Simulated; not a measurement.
# HoBe3, r2SCAN: a self-consistent calculation at fixed positions

Program: an electronic-structure code (development build), plane waves with its own PAW datasets. The cell is a known structure type with other elements put in, then strained and with its atoms displaced. It was generated, and needn't be a real material.

## Input

Lengths are in Å, energies in eV and positions fractional. Keys for the starting density, mixing and convergence are left out.

```yaml
crystal:
  lattice:
    - [3.504262, 0.055558, -0.008933]
    - [0.055558, 3.519102, 0.014761]
    - [-0.008933, 0.014761, 3.449942]
  atoms:
    - { symbol: Ho, position: [0.011402, 0.013252, 0.03062] }
    - { symbol: Be, position: [0.960632, 0.509228, 0.496538] }
    - { symbol: Be, position: [0.494285, 0.988055, 0.514841] }
    - { symbol: Be, position: [0.486788, 0.500375, 0.041503] }
kpoints:
  mp_grid: { grid: [5, 5, 5], shift: [0.0, 0.5, 0.0] }
magnetization:
  spin_polarized: false
scf:
  occupations: { method: fermi_dirac }
  lower_state_search: standard
hamiltonian:
  pseudopotentials: { kind: paw }
  xc: r2scan
basis:
  ecutwfc: 500
```

## Result

- Free energy: -11603.7531 eV per cell, -2900.9383 eV per atom (its zero depends on the PAW datasets)
- Energy extrapolated to zero smearing: -11603.5990 eV per cell
- Valence electrons: 27
- k-points at the start of the run: 63
- Spin: not polarised

Electrons near each atom are the smooth valence density's integral over a sphere (radii in Å: Ho 1.40, Be 1.31). The spheres may overlap, only waves up to 11 Å⁻¹ are summed, and the values aren't ionic charges.

| Atom | Electrons |
|---|---|
| Ho 1 | 19.68 |
| Be 2 | 2.27 |
| Be 3 | 2.27 |
| Be 4 | 2.25 |

Long-wave Fourier components of the smooth valence density, as its integral over the cell times exp(-iG·r), in electrons:

| h k l | d, Å | Re | Im |
|---|---|---|---|
| 0 1 0 | 3.518 | 14.1 | -1.11 |
| 1 0 0 | 3.503 | 14.1 | -0.93 |
| 0 0 1 | 3.450 | 13.7 | -3.06 |
| 1 1 0 | 2.522 | 11.3 | -1.86 |
| 0 1 1 | 2.474 | 10.8 | -3.05 |
| 1 0 -1 | 2.465 | 11.2 | 1.26 |
| 0 1 -1 | 2.453 | 11.1 | 1.09 |
| 1 0 1 | 2.451 | 10.8 | -3.03 |
| 1 -1 0 | 2.444 | 11.2 | 0.09 |
| 1 1 1 | 2.038 | 8.97 | -3.20 |
| 1 1 -1 | 2.034 | 9.50 | 0.33 |
| 1 -1 -1 | 2.003 | 9.11 | 1.85 |
| 1 -1 1 | 1.985 | 9.04 | -1.64 |
| 0 2 0 | 1.759 | 7.58 | -1.31 |

This state isn't known to be the ground state.
